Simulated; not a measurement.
# Fe8Ce4, PBE: a self-consistent calculation at fixed positions

Program: an electronic-structure code (development build), plane waves with its own PAW datasets. The cell matches entry 1540986 of the Crystallography Open Database, at 1.020 times its volume per atom.

## Input

Lengths are in Å, energies in eV and positions fractional. Keys for the starting density, mixing and convergence are left out.

```yaml
crystal:
  lattice:
    - [3.68414489, 7.36828977, 3.68414489]
    - [3.68414489, 0.0, 3.68414489]
    - [-3.68414489, 0.0, 3.68414489]
  atoms:
    - { symbol: Fe, position: [0.125, 0.625, 0.5] }
    - { symbol: Fe, position: [0.625, 0.625, 0.0] }
    - { symbol: Fe, position: [0.375, 0.625, 0.75] }
    - { symbol: Fe, position: [0.875, 0.625, 0.25] }
    - { symbol: Fe, position: [0.375, 0.625, 0.25] }
    - { symbol: Fe, position: [0.875, 0.625, 0.75] }
    - { symbol: Fe, position: [0.125, 0.125, 0.5] }
    - { symbol: Fe, position: [0.625, 0.125, 0.0] }
    - { symbol: Ce, position: [0.0, 0.0, 0.0] }
    - { symbol: Ce, position: [0.5, 0.0, 0.5] }
    - { symbol: Ce, position: [0.25, 0.25, 0.0] }
    - { symbol: Ce, position: [0.75, 0.25, 0.5] }
kpoints:
  mp_grid: { grid: [3, 4, 4], shift: [0.0, 0.5, 0.5] }
magnetization:
  spin_polarized: true
scf:
  occupations: { method: fermi_dirac }
hamiltonian:
  pseudopotentials: { kind: paw }
  xc: pbe
basis:
  ecutwfc: 420
```

## Result

- Free energy: -62147.2923 eV per cell, -5178.9410 eV per atom (its zero depends on the PAW datasets)
- Energy extrapolated to zero smearing: -62146.9586 eV per cell
- Valence electrons: 176
- k-points at the start of the run: 12
- Spin: collinear
- Total spin moment of the cell: about 11.2 μB

Electrons near each atom are the smooth valence density's integral over a sphere (radii in Å: Fe 1.40, Ce 1.40). The spheres may overlap, only waves up to 11 Å⁻¹ are summed, and the values aren't ionic charges. The spin moments are the program's own, from other spheres that don't overlap.

| Atom | Electrons | Spin moment, μB |
|---|---|---|
| Fe 1 | 15.69 | 2.06 |
| Fe 2 | 15.69 | 2.06 |
| Fe 3 | 15.70 | 2.06 |
| Fe 4 | 15.70 | 2.06 |
| Fe 5 | 15.70 | 2.06 |
| Fe 6 | 15.70 | 2.06 |
| Fe 7 | 15.69 | 2.06 |
| Fe 8 | 15.69 | 2.06 |
| Ce 9 | 9.58 | -0.93 |
| Ce 10 | 9.58 | -0.93 |
| Ce 11 | 9.58 | -0.93 |
| Ce 12 | 9.58 | -0.93 |

Long-wave Fourier components of the smooth valence density, as its integral over the cell times exp(-iG·r), in electrons:

| h k l | d, Å | Re | Im |
|---|---|---|---|
| 0 1 0 | 4.254 | -23.4 | 23.4 |
| 1 0 1 | 4.254 | -23.4 | 23.4 |
| 2 1 0 | 4.254 | -23.4 | -23.4 |
| 1 0 -1 | 4.254 | -23.4 | 23.4 |
| 0 0 2 | 2.605 | 13.7 | 0.00 |
| 2 2 0 | 2.605 | 13.7 | 0.00 |
| 1 -1 1 | 2.605 | 13.7 | 0.00 |
| 1 -1 -1 | 2.605 | 13.7 | 0.00 |
| 3 1 1 | 2.605 | 13.7 | 0.00 |
| 3 1 -1 | 2.605 | 13.7 | 0.00 |
| 1 2 -1 | 2.222 | 30.5 | 30.5 |
| 1 2 1 | 2.222 | 30.5 | 30.5 |
| 0 1 2 | 2.222 | 30.5 | -30.5 |
| 0 1 -2 | 2.222 | 30.5 | -30.5 |

This state isn't known to be the ground state. An open f shell has many self-consistent states, and a run often ends in a higher one.
